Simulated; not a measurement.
# F, a composed functional: a self-consistent calculation at fixed positions

Program: an electronic-structure code (development build), plane waves with its own PAW datasets. The system is an isolated atom, molecule or cluster in a periodic box.

## Input

Lengths are in Å, energies in eV and positions fractional. Keys for the starting density, mixing and convergence are left out.

```yaml
crystal:
  lattice:
    - [11.176343, 0.0, 0.0]
    - [0.0, 11.02991, 0.0]
    - [0.0, 0.0, 9.014123]
  atoms:
    - { symbol: F, position: [0.647927, 0.543863, 0.530888] }
kpoints:
  mp_grid: { grid: [1, 1, 1], shift: [0.0, 0.0, 0.0] }
magnetization:
  spin_polarized: false
scf:
  occupations: { method: fermi_dirac }
  lower_state_search: "off"
hamiltonian:
  pseudopotentials: { kind: paw }
  xc: { exchange: { rpw86: 0.3, b88: 0.7 }, correlation: lyp }
basis:
  ecutwfc: 420
```

## Result

- Free energy: -808.1423 eV per cell, -808.1423 eV per atom (its zero depends on the PAW datasets)
- Energy extrapolated to zero smearing: -808.0071 eV per cell
- Valence electrons: 7
- k-points at the start of the run: 1
- Spin: not polarised

Electrons near each atom are the smooth valence density's integral over a sphere (radii in Å: F 0.96). The spheres may overlap, only waves up to 11 Å⁻¹ are summed, and the values aren't ionic charges.

| Atom | Electrons |
|---|---|
| F 1 | 6.23 |

Long-wave Fourier components of the smooth valence density, as its integral over the cell times exp(-iG·r), in electrons:

| h k l | d, Å | Re | Im |
|---|---|---|---|
| 1 0 0 | 11.176 | -4.09 | 5.48 |
| 0 1 0 | 11.030 | -6.58 | 1.86 |
| 0 0 1 | 9.014 | -6.64 | 1.30 |
| 1 1 0 | 7.851 | 2.39 | -6.25 |
| 1 -1 0 | 7.851 | 5.31 | -4.07 |
| 1 0 1 | 7.016 | 2.86 | -5.96 |
| 1 0 -1 | 7.016 | 4.90 | -4.44 |
| 0 1 1 | 6.980 | 5.89 | -2.99 |
| 0 1 -1 | 6.980 | 6.59 | -0.54 |
| 1 1 1 | 5.920 | -1.10 | 6.38 |
| 1 1 -1 | 5.920 | -3.43 | 5.48 |
| 1 -1 1 | 5.920 | -4.28 | 4.85 |
| 1 -1 -1 | 5.920 | -5.79 | 2.87 |
| 2 0 0 | 5.588 | -1.82 | -6.14 |

This state isn't known to be the ground state.
